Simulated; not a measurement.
# In2B4, a composed functional: a self-consistent calculation at fixed positions

Program: an electronic-structure code (development build), plane waves with its own PAW datasets. The cell is a known structure type with other elements put in, at an estimated volume. It was generated, and needn't be a real material.

## Input

Lengths are in Å, energies in eV and positions fractional. Keys for the starting density, mixing and convergence are left out.

```yaml
crystal:
  lattice:
    - [2.111158, 3.656629, 0.0]
    - [-2.111158, 3.656629, 0.0]
    - [0.0, 0.0, 5.280285]
  atoms:
    - { symbol: In, position: [0.3333, 0.3334, 0.25] }
    - { symbol: In, position: [0.6666, 0.6667, 0.75] }
    - { symbol: B, position: [0.0, 0.0, 0.0] }
    - { symbol: B, position: [0.0, 0.0, 0.5] }
    - { symbol: B, position: [0.3333, 0.3334, 0.75] }
    - { symbol: B, position: [0.6666, 0.6667, 0.25] }
kpoints:
  mp_grid: { grid: [5, 5, 4], shift: [0.0, 0.0, 0.5] }
magnetization:
  spin_polarized: false
scf:
  occupations: { method: cold, width: 0.0913 }
  lower_state_search: "off"
hamiltonian:
  pseudopotentials: { kind: paw }
  xc: { exchange: r2scan, correlation: pbe }
basis:
  ecutwfc: 500
```

## Result

- Free energy: -11837.6453 eV per cell, -1972.9409 eV per atom (its zero depends on the PAW datasets)
- Energy extrapolated to zero smearing: -11837.6416 eV per cell
- Valence electrons: 38
- k-points at the start of the run: 18
- Spin: not polarised

Electrons near each atom are the smooth valence density's integral over a sphere (radii in Å: In 1.40, B 1.15). The spheres may overlap, only waves up to 11 Å⁻¹ are summed, and the values aren't ionic charges.

| Atom | Electrons |
|---|---|
| In 1 | 11.52 |
| In 2 | 11.52 |
| B 3 | 2.20 |
| B 4 | 2.20 |
| B 5 | 2.45 |
| B 6 | 2.45 |

Long-wave Fourier components of the smooth valence density, as its integral over the cell times exp(-iG·r), in electrons:

| h k l | d, Å | Re | Im |
|---|---|---|---|
| 0 1 0 | 3.657 | -7.16 | 0.00 |
| 1 0 0 | 3.657 | -7.16 | 0.00 |
| 1 1 0 | 3.657 | -7.15 | 0.00 |
| 0 1 1 | 3.006 | -10.8 | 0.00 |
| 0 1 -1 | 3.006 | 10.8 | 0.00 |
| 1 0 1 | 3.006 | -10.8 | 0.00 |
| 1 0 -1 | 3.006 | 10.8 | 0.00 |
| 1 1 1 | 3.006 | 10.8 | 0.00 |
| 1 1 -1 | 3.006 | -10.8 | 0.00 |
| 0 0 2 | 2.640 | -13.6 | 0.00 |
| 0 1 2 | 2.140 | 6.78 | 0.00 |
| 0 1 -2 | 2.140 | 6.78 | 0.00 |
| 1 0 2 | 2.140 | 6.78 | 0.00 |
| 1 0 -2 | 2.140 | 6.78 | 0.00 |

This state isn't known to be the ground state.
